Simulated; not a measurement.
# RhMn3N, r2SCAN +U: a self-consistent calculation at fixed positions

Program: an electronic-structure code (development build), plane waves with its own PAW datasets. The cell is a slab in vacuum. It was generated, and needn't be a real material.

## Input

Lengths are in Å, energies in eV and positions fractional. Keys for the starting density, mixing and convergence are left out.

```yaml
crystal:
  lattice:
    - [3.838864, 0.0, 0.0]
    - [-0.013745, 3.848904, 0.0]
    - [0.0, 0.0, 15.312188]
  atoms:
    - { symbol: Rh, position: [0.051763, 0.004326, 0.187684], spin: 1.0 }
    - { symbol: Mn, position: [0.043534, 0.469549, 0.057829], spin: -4.5 }
    - { symbol: Mn, position: [0.476464, 0.029883, 0.050948], spin: 4.5 }
    - { symbol: Mn, position: [0.48299, 0.569336, 0.174844], spin: 4.5 }
    - { symbol: "N", position: [0.495705, 0.47789, 0.063424] }
kpoints:
  mp_grid: { grid: [5, 5, 1], shift: [0.5, 0.5, 0.0] }
magnetization:
  spin_polarized: true
scf:
  occupations: { method: methfessel_paxton, width: 0.0289 }
hamiltonian:
  pseudopotentials: { kind: paw }
  xc: r2scan
  hubbard:
    projectors: all-electron-ortho-atomic
    sites:
      - { species: Mn, l: d, u_eff: 6.67 }
      - { species: Rh, l: d, u_eff: 2.01 }
basis:
  ecutwfc: 500
```

## Result

- Free energy: -18501.7272 eV per cell, -3700.3454 eV per atom (its zero depends on the PAW datasets)
- Energy extrapolated to zero smearing: -18501.7271 eV per cell
- Valence electrons: 67
- k-points at the start of the run: 13
- Spin: collinear
- Total spin moment of the cell: about 4.8 μB

Electrons near each atom are the smooth valence density's integral over a sphere (radii in Å: Rh 1.40, Mn 1.40, N 1.02). The spheres may overlap, only waves up to 11 Å⁻¹ are summed, and the values aren't ionic charges. The spin moments are the program's own, from other spheres that don't overlap.

| Atom | Electrons | Spin moment, μB |
|---|---|---|
| Rh 1 | 16.40 | 0.12 |
| Mn 2 | 15.02 | -3.42 |
| Mn 3 | 14.94 | 3.46 |
| Mn 4 | 14.90 | 3.51 |
| N 5 | 5.54 | -0.06 |

Long-wave Fourier components of the smooth valence density, as its integral over the cell times exp(-iG·r), in electrons:

| h k l | d, Å | Re | Im |
|---|---|---|---|
| 0 0 1 | 15.312 | 45.3 | -40.4 |
| 0 0 2 | 7.656 | 5.54 | -43.6 |
| 0 0 3 | 5.104 | -11.2 | -18.7 |
| 0 1 0 | 3.849 | -1.80 | -0.37 |
| 1 0 0 | 3.839 | -3.81 | -10.4 |
| 0 0 4 | 3.828 | 0.79 | -2.96 |
| 0 1 1 | 3.733 | -1.04 | -2.91 |
| 0 1 -1 | 3.733 | -5.82 | -2.17 |
| 1 0 1 | 3.724 | -11.3 | -6.45 |
| 1 0 -1 | 3.724 | 1.80 | -7.12 |
| 0 1 2 | 3.439 | -4.11 | -3.14 |
| 0 1 -2 | 3.439 | -5.24 | -9.25 |
| 1 0 2 | 3.432 | -11.9 | 2.82 |
| 1 0 -2 | 3.432 | 1.72 | -3.25 |

This state isn't known to be the ground state.
